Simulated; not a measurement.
# Cs2CdCl4, r2SCAN: a self-consistent calculation at fixed positions

Program: an electronic-structure code (development build), plane waves with its own PAW datasets. The cell is strained, with displaced atoms. It was generated, and needn't be a real material.

## Input

Lengths are in Å, energies in eV and positions fractional. Keys for the starting density, mixing and convergence are left out.

```yaml
crystal:
  lattice:
    - [0.011065, 5.213579, -0.010286]
    - [5.200738, 0.011065, 0.020788]
    - [2.572546, 2.628826, -8.468211]
  atoms:
    - { symbol: Cs, position: [0.371804, 0.352102, 0.287111] }
    - { symbol: Cs, position: [0.640234, 0.618755, 0.716502] }
    - { symbol: Cd, position: [0.000858, 0.016047, 0.00614] }
    - { symbol: Cl, position: [0.129988, 0.154476, 0.710087] }
    - { symbol: Cl, position: [0.85277, 0.795238, 0.298857] }
    - { symbol: Cl, position: [0.475179, 0.984726, 0.010594] }
    - { symbol: Cl, position: [0.022078, 0.531974, 0.005108] }
kpoints:
  mp_grid: { grid: [4, 4, 2], shift: [0.0, 0.0, 0.0] }
magnetization:
  spin_polarized: false
scf:
  occupations: { method: gaussian, width: 0.2344 }
  lower_state_search: "off"
hamiltonian:
  pseudopotentials: { kind: paw }
  xc: r2scan
basis:
  ecutwfc: 500
```

## Result

- Free energy: -23987.3670 eV per cell, -3426.7667 eV per atom (its zero depends on the PAW datasets)
- Energy extrapolated to zero smearing: -23987.3670 eV per cell
- Valence electrons: 66
- k-points at the start of the run: 20
- Spin: not polarised

Electrons near each atom are the smooth valence density's integral over a sphere (radii in Å: Cs 1.40, Cd 1.40, Cl 1.28). The spheres may overlap, only waves up to 11 Å⁻¹ are summed, and the values aren't ionic charges.

| Atom | Electrons |
|---|---|
| Cs 1 | 6.69 |
| Cs 2 | 6.68 |
| Cd 3 | 18.68 |
| Cl 4 | 6.24 |
| Cl 5 | 6.25 |
| Cl 6 | 6.28 |
| Cl 7 | 6.28 |

Long-wave Fourier components of the smooth valence density, as its integral over the cell times exp(-iG·r), in electrons:

| h k l | d, Å | Re | Im |
|---|---|---|---|
| 0 0 1 | 8.473 | 24.8 | -1.23 |
| 1 0 1 | 4.989 | 16.3 | -1.69 |
| 0 1 0 | 4.983 | 13.9 | 0.00 |
| 1 0 0 | 4.978 | 16.4 | -1.05 |
| 0 1 1 | 4.961 | 18.5 | -0.34 |
| 0 0 2 | 4.237 | 8.25 | -1.51 |
| 0 1 -1 | 3.841 | 13.8 | -0.33 |
| 1 0 2 | 3.839 | 14.4 | -2.79 |
| 1 0 -1 | 3.824 | 14.5 | -1.95 |
| 0 1 2 | 3.811 | 15.4 | -1.89 |
| 1 1 1 | 3.690 | 23.4 | 0.63 |
| 1 -1 0 | 3.674 | 23.0 | -1.10 |
| 1 1 0 | 3.386 | 2.16 | -1.95 |
| 1 -1 1 | 3.381 | 0.28 | 1.48 |

This state isn't known to be the ground state.
